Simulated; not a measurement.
# PbNiF6, a composed functional: a self-consistent calculation at fixed positions

Program: an electronic-structure code (development build), plane waves with its own PAW datasets. The cell is a slab in vacuum. It was generated, and needn't be a real material.

## Input

Lengths are in Å, energies in eV and positions fractional. Keys for the starting density, mixing and convergence are left out.

```yaml
crystal:
  lattice:
    - [5.084329, 0.0, 0.0]
    - [-0.125507, 7.544449, 0.0]
    - [0.0, 0.0, 19.26647558]
  atoms:
    - { symbol: Pb, position: [0.811373, 0.329291, 0.48772982] }
    - { symbol: Ni, position: [0.820503, 0.832732, 0.48541477], spin: 2.0 }
    - { symbol: F, position: [0.679853, 0.605922, 0.48644621] }
    - { symbol: F, position: [0.103586, 0.748991, 0.44118085] }
    - { symbol: F, position: [0.149652, 0.407223, 0.53750577] }
    - { symbol: F, position: [0.993843, 0.066712, 0.48620215] }
    - { symbol: F, position: [0.507896, 0.907768, 0.52679338] }
    - { symbol: F, position: [9.7e-05, 0.769489, 0.55881915] }
kpoints:
  mp_grid: { grid: [4, 3, 1], shift: [0.5, 0.0, 0.0] }
magnetization:
  spin_polarized: true
scf:
  occupations: { method: fermi_dirac, width: 0.0542 }
hamiltonian:
  pseudopotentials: { kind: paw }
  xc: { exchange: r2scan, correlation: pbe }
efield:
  axis: 3
  dipole_correction: true
  amplitude: -0.092
basis:
  ecutwfc: 500
```

## Result

- Free energy: -22617.3279 eV per cell, -2827.1660 eV per atom (its zero depends on the PAW datasets)
- Energy extrapolated to zero smearing: -22617.3276 eV per cell
- Valence electrons: 74
- k-points at the start of the run: 6
- Spin: collinear
- Total spin moment of the cell: about 0.0 μB

Electrons near each atom are the smooth valence density's integral over a sphere (radii in Å: Pb 1.40, Ni 1.38, F 0.96). The spheres may overlap, only waves up to 11 Å⁻¹ are summed, and the values aren't ionic charges. The spin moments are the program's own, from other spheres that don't overlap.

| Atom | Electrons | Spin moment, μB |
|---|---|---|
| Pb 1 | 11.91 | -0.01 |
| Ni 2 | 18.47 | 0.14 |
| F 3 | 6.72 | -0.02 |
| F 4 | 6.68 | -0.01 |
| F 5 | 6.71 | -0.01 |
| F 6 | 6.70 | -0.01 |
| F 7 | 6.63 | -0.05 |
| F 8 | 6.62 | -0.04 |

Long-wave Fourier components of the smooth valence density, as its integral over the cell times exp(-iG·r), in electrons:

| h k l | d, Å | Re | Im |
|---|---|---|---|
| 0 0 1 | 19.267 | -71.9 | -0.94 |
| 0 0 2 | 9.633 | 66.0 | 1.89 |
| 0 1 0 | 7.544 | 4.18 | 19.0 |
| 0 1 1 | 7.025 | -3.28 | -18.5 |
| 0 1 -1 | 7.025 | -5.11 | -17.6 |
| 0 0 3 | 6.422 | -57.1 | -2.85 |
| 0 1 2 | 5.940 | 2.47 | 16.2 |
| 0 1 -2 | 5.940 | 6.01 | 14.4 |
| 1 0 0 | 5.084 | 23.4 | 20.9 |
| 1 0 1 | 4.915 | -20.1 | -22.0 |
| 1 0 -1 | 4.915 | -24.7 | -20.0 |
| 0 1 3 | 4.890 | -1.78 | -12.7 |
| 0 1 -3 | 4.890 | -6.82 | -10.1 |
| 0 0 4 | 4.817 | 46.6 | 3.85 |

This state isn't known to be the ground state.
